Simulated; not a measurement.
# Si2, PBE: a self-consistent calculation at fixed positions

Program: an electronic-structure code (development build), plane waves with its own PAW datasets. The cell is a known structure type with other elements put in, then strained and with its atoms displaced. It was generated, and needn't be a real material.

## Input

Lengths are in Å, energies in eV and positions fractional. Keys for the starting density, mixing and convergence are left out.

```yaml
crystal:
  lattice:
    - [-0.018408, 2.488984, 2.395273]
    - [2.464182, 0.031773, 2.345092]
    - [2.491848, 2.466468, 0.004108]
  atoms:
    - { symbol: Si, position: [0.91867, 0.078928, 0.019582] }
    - { symbol: Si, position: [0.575428, 0.488166, 0.475263] }
kpoints:
  mp_grid: { grid: [6, 6, 6], shift: [0.0, 0.5, 0.5] }
magnetization:
  spin_polarized: false
scf:
  occupations: { method: fermi_dirac }
  lower_state_search: "off"
hamiltonian:
  pseudopotentials: { kind: paw }
  xc: pbe
basis:
  ecutwfc: 420
```

## Result

- Free energy: -1270.2345 eV per cell, -635.1172 eV per atom (its zero depends on the PAW datasets)
- Energy extrapolated to zero smearing: -1270.2195 eV per cell
- Valence electrons: 8
- k-points at the start of the run: 108
- Spin: not polarised

Electrons near each atom are the smooth valence density's integral over a sphere (radii in Å: Si 1.40). The spheres may overlap, only waves up to 11 Å⁻¹ are summed, and the values aren't ionic charges.

| Atom | Electrons |
|---|---|
| Si 1 | 3.87 |
| Si 2 | 3.87 |

Long-wave Fourier components of the smooth valence density, as its integral over the cell times exp(-iG·r), in electrons:

| h k l | d, Å | Re | Im |
|---|---|---|---|
| 1 0 0 | 2.850 | -0.02 | 1.03 |
| 1 1 1 | 2.821 | 0.03 | 0.15 |
| 0 0 1 | 2.814 | 0.00 | -0.30 |
| 0 1 0 | 2.772 | -0.12 | -0.55 |
| 0 1 1 | 2.487 | 0.93 | -0.18 |
| 1 0 1 | 2.461 | 0.94 | 0.03 |
| 1 1 0 | 2.367 | 0.75 | -0.15 |
| 1 1 2 | 1.753 | -0.35 | 0.06 |
| 1 -1 0 | 1.746 | -0.21 | -0.05 |
| 1 0 -1 | 1.731 | -0.28 | 0.00 |
| 2 1 1 | 1.726 | -0.28 | 0.05 |
| 1 2 1 | 1.699 | -0.36 | 0.15 |
| 0 1 -1 | 1.687 | -0.37 | 0.09 |
| 1 -1 -1 | 1.501 | 0.04 | -0.20 |

This state isn't known to be the ground state.
